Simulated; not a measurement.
# Cs2N2O6, Hartree-Fock: a self-consistent calculation at fixed positions

Program: an electronic-structure code (development build), plane waves with its own PAW datasets. The cell is strained, with displaced atoms. It was generated, and needn't be a real material.

## Input

Lengths are in Å, energies in eV and positions fractional. Keys for the starting density, mixing and convergence are left out.

```yaml
crystal:
  lattice:
    - [5.796575, -0.062048, 0.00631]
    - [-0.054671, 5.139116, 0.043443]
    - [0.005382, 0.042049, 5.017125]
  atoms:
    - { symbol: Cs, position: [0.01467, 0.47451, 0.603445] }
    - { symbol: Cs, position: [0.468189, 0.976177, 0.417532] }
    - { symbol: "N", position: [0.983702, 0.977522, 0.002651] }
    - { symbol: "N", position: [0.498813, 0.492005, 0.005665] }
    - { symbol: O, position: [0.180229, 0.024546, 0.881886] }
    - { symbol: O, position: [0.814322, 0.017212, 0.875563] }
    - { symbol: O, position: [0.661427, 0.481569, 0.123928] }
    - { symbol: O, position: [0.344817, 0.4736, 0.12977] }
    - { symbol: O, position: [0.971563, 0.986032, 0.215242] }
    - { symbol: O, position: [0.512089, 0.487653, 0.743192] }
kpoints:
  mp_grid: { grid: [2, 2, 2], shift: [0, 0, 0] }
magnetization:
  spin_polarized: false
scf:
  occupations: { method: fermi_dirac }
hamiltonian:
  pseudopotentials: { kind: paw }
  xc: hf
basis:
  ecutwfc: 420
```

## Result

The hybrid ran on the mesh above. Its free energy and density were then corrected to a 3×4×4 mesh, by adding the change that a PBE run showed between the two meshes.

- Free energy: -15311.5114 eV per cell, -1531.1511 eV per atom (its zero depends on the PAW datasets)
- Valence electrons: 64
- k-points at the start of the run: 8
- Spin: not polarised

Electrons near each atom are the smooth valence density's integral over a sphere (radii in Å: Cs 1.40, N 1.02, O 0.95). The spheres may overlap, only waves up to 11 Å⁻¹ are summed, and the values aren't ionic charges.

| Atom | Electrons |
|---|---|
| Cs 1 | 6.72 |
| Cs 2 | 6.72 |
| N 3 | 7.61 |
| N 4 | 7.82 |
| O 5 | 6.03 |
| O 6 | 6.26 |
| O 7 | 6.46 |
| O 8 | 6.53 |
| O 9 | 6.55 |
| O 10 | 5.99 |

Long-wave Fourier components of the smooth valence density, as the integral over the cell of the density times exp(-iG·r), in electrons:

| h k l | d, Å | Re | Im |
|---|---|---|---|
| 1 0 0 | 5.796 | -1.61 | 0.14 |
| 0 1 0 | 5.138 | -0.02 | -2.65 |
| 0 0 1 | 5.017 | 14.6 | 0.48 |
| 1 -1 0 | 3.886 | 18.1 | -0.01 |
| 1 1 0 | 3.804 | 17.2 | 0.66 |
| 1 0 1 | 3.798 | 0.80 | 3.44 |
| 1 0 -1 | 3.788 | 0.58 | -0.07 |
| 0 1 1 | 3.620 | 2.66 | -1.90 |
| 0 1 -1 | 3.559 | -0.13 | -1.29 |
| 1 -1 -1 | 3.089 | 18.5 | 0.33 |
| 1 -1 1 | 3.056 | 17.3 | -2.25 |
| 1 1 1 | 3.052 | 18.5 | 0.87 |
| 1 1 -1 | 3.011 | 15.3 | 3.15 |
| 2 0 0 | 2.898 | 9.29 | 1.91 |

This state isn't known to be the ground state.
